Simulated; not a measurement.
# Pt4Sb4Se4, PBEsol: a self-consistent calculation at fixed positions

Program: an electronic-structure code (development build), plane waves with its own PAW datasets. The cell is a known structure type with other elements put in, then strained and with its atoms displaced. It was generated, and needn't be a real material.

## Input

Lengths are in Å, energies in eV and positions fractional. Keys for the starting density, mixing and convergence are left out.

```yaml
crystal:
  lattice:
    - [6.270035, 8.7e-05, 0.051567]
    - [8.7e-05, 6.389758, 0.004093]
    - [0.051567, 0.004093, 6.455252]
  atoms:
    - { symbol: Pt, position: [0.266839, 0.746019, 0.233699] }
    - { symbol: Pt, position: [0.245848, 0.239183, 0.726441] }
    - { symbol: Pt, position: [0.731462, 0.737002, 0.754852] }
    - { symbol: Pt, position: [0.730758, 0.245963, 0.244476] }
    - { symbol: Sb, position: [0.132314, 0.112785, 0.151011] }
    - { symbol: Sb, position: [0.365813, 0.856997, 0.622007] }
    - { symbol: Sb, position: [0.628885, 0.383039, 0.870013] }
    - { symbol: Sb, position: [0.874238, 0.615182, 0.364309] }
    - { symbol: Se, position: [0.644686, 0.868704, 0.124976] }
    - { symbol: Se, position: [0.882337, 0.12032, 0.607276] }
    - { symbol: Se, position: [0.102769, 0.627664, 0.84796] }
    - { symbol: Se, position: [0.341293, 0.379145, 0.380296] }
kpoints:
  mp_grid: { grid: [3, 3, 3], shift: [0.5, 0.5, 0.0] }
magnetization:
  spin_polarized: false
scf:
  occupations: { method: methfessel_paxton, width: 0.0486 }
  lower_state_search: "off"
hamiltonian:
  pseudopotentials: { kind: paw }
  xc: pbesol
basis:
  ecutwfc: 420
```

## Result

- Free energy: -96868.7307 eV per cell, -8072.3942 eV per atom (its zero depends on the PAW datasets)
- Energy extrapolated to zero smearing: -96868.7303 eV per cell
- Valence electrons: 196
- k-points at the start of the run: 14
- Spin: not polarised

Electrons near each atom are the smooth valence density's integral over a sphere (radii in Å: Pt 1.40, Sb 1.40, Se 1.40). The spheres may overlap, only waves up to 11 Å⁻¹ are summed, and the values aren't ionic charges.

| Atom | Electrons |
|---|---|
| Pt 1 | 17.10 |
| Pt 2 | 17.05 |
| Pt 3 | 17.20 |
| Pt 4 | 17.06 |
| Sb 5 | 13.12 |
| Sb 6 | 13.19 |
| Sb 7 | 13.16 |
| Sb 8 | 13.10 |
| Se 9 | 15.08 |
| Se 10 | 14.98 |
| Se 11 | 15.04 |
| Se 12 | 15.12 |

Long-wave Fourier components of the smooth valence density, as its integral over the cell times exp(-iG·r), in electrons:

| h k l | d, Å | Re | Im |
|---|---|---|---|
| 0 0 1 | 6.455 | -4.40 | -1.20 |
| 0 1 0 | 6.390 | -1.83 | 2.70 |
| 1 0 0 | 6.269 | 0.75 | -0.49 |
| 0 1 1 | 4.544 | -2.51 | 5.08 |
| 0 1 -1 | 4.538 | 2.68 | 11.8 |
| 1 0 1 | 4.534 | -3.21 | 10.8 |
| 1 1 0 | 4.475 | -1.54 | -0.64 |
| 1 -1 0 | 4.475 | 2.62 | 3.92 |
| 1 0 -1 | 4.461 | -2.91 | 3.17 |
| 1 1 1 | 3.699 | 0.99 | -17.4 |
| 1 -1 1 | 3.696 | -0.98 | 11.9 |
| 1 -1 -1 | 3.659 | -7.51 | -22.4 |
| 1 1 -1 | 3.656 | -3.81 | 18.0 |
| 0 0 2 | 3.227 | -50.5 | -5.83 |

This state isn't known to be the ground state.
